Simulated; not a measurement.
# Ba2HgGe2Se8, PBE: a self-consistent calculation at fixed positions

Program: an electronic-structure code (development build), plane waves with its own PAW datasets. The cell is a crystal's, with a point defect. It was generated, and needn't be a real material.

## Input

Lengths are in Å, energies in eV and positions fractional. Keys for the starting density, mixing and convergence are left out.

```yaml
crystal:
  lattice:
    - [-11.028604, 0.093187, 0.043522]
    - [0.03275, -5.705601, 3.364994]
    - [-0.058599, 5.616332, 3.217657]
  atoms:
    - { symbol: Ba, position: [0.022037, 0.072001, 0.990184] }
    - { symbol: Ba, position: [0.498144, 0.963299, 0.978665] }
    - { symbol: Hg, position: [0.223689, 0.290591, 0.615537] }
    - { symbol: Ge, position: [0.758893, 0.240641, 0.681552] }
    - { symbol: Ge, position: [0.233533, 0.671938, 0.278367] }
    - { symbol: Se, position: [0.395182, 0.980909, 0.535491] }
    - { symbol: Se, position: [0.601956, 0.410245, 0.892526] }
    - { symbol: Se, position: [0.099932, 0.962233, 0.491724] }
    - { symbol: Se, position: [0.929215, 0.52776, 0.929301] }
    - { symbol: Se, position: [0.753144, 0.93947, 0.704436] }
    - { symbol: Se, position: [0.255261, 0.741238, 0.887749] }
    - { symbol: Se, position: [0.75542, 0.18523, 0.306464] }
    - { symbol: Se, position: [0.259771, 0.341965, 0.17931] }
kpoints:
  mp_grid: { grid: [2, 3, 3], shift: [0.5, 0.5, 0.0] }
magnetization:
  spin_polarized: false
scf:
  occupations: { method: fermi_dirac }
  lower_state_search: "off"
hamiltonian:
  pseudopotentials: { kind: paw }
  xc: pbe
basis:
  ecutwfc: 420
```

## Result

- Free energy: -78059.8665 eV per cell, -6004.6051 eV per atom (its zero depends on the PAW datasets)
- Energy extrapolated to zero smearing: -78059.7058 eV per cell
- Valence electrons: 196
- k-points at the start of the run: 9
- Spin: not polarised

Electrons near each atom are the smooth valence density's integral over a sphere (radii in Å: Ba 1.40, Hg 1.40, Ge 1.40, Se 1.40). The spheres may overlap, only waves up to 11 Å⁻¹ are summed, and the values aren't ionic charges.

| Atom | Electrons |
|---|---|
| Ba 1 | 7.36 |
| Ba 2 | 7.37 |
| Hg 3 | 18.70 |
| Ge 4 | 13.72 |
| Ge 5 | 13.47 |
| Se 6 | 14.98 |
| Se 7 | 15.12 |
| Se 8 | 15.27 |
| Se 9 | 14.83 |
| Se 10 | 15.24 |
| Se 11 | 15.00 |
| Se 12 | 14.99 |
| Se 13 | 15.46 |

Long-wave Fourier components of the smooth valence density, as its integral over the cell times exp(-iG·r), in electrons:

| h k l | d, Å | Re | Im |
|---|---|---|---|
| 1 0 0 | 11.027 | 6.43 | -22.7 |
| 0 1 0 | 5.756 | 16.0 | -25.1 |
| 0 1 -1 | 5.659 | -41.3 | 6.73 |
| 0 0 1 | 5.624 | -2.39 | 26.0 |
| 2 0 0 | 5.514 | -62.2 | -6.42 |
| 1 -1 0 | 5.106 | -26.0 | 4.14 |
| 1 1 0 | 5.100 | 18.3 | 9.78 |
| 1 -1 1 | 5.069 | -1.16 | -2.80 |
| 1 0 1 | 5.042 | -22.6 | 7.90 |
| 1 1 -1 | 5.001 | -6.39 | 9.60 |
| 1 0 -1 | 4.979 | 20.0 | 14.8 |
| 2 -1 0 | 3.984 | 12.4 | -17.5 |
| 2 -1 1 | 3.982 | -7.04 | 12.1 |
| 2 1 0 | 3.979 | -3.76 | 21.9 |

This state isn't known to be the ground state.
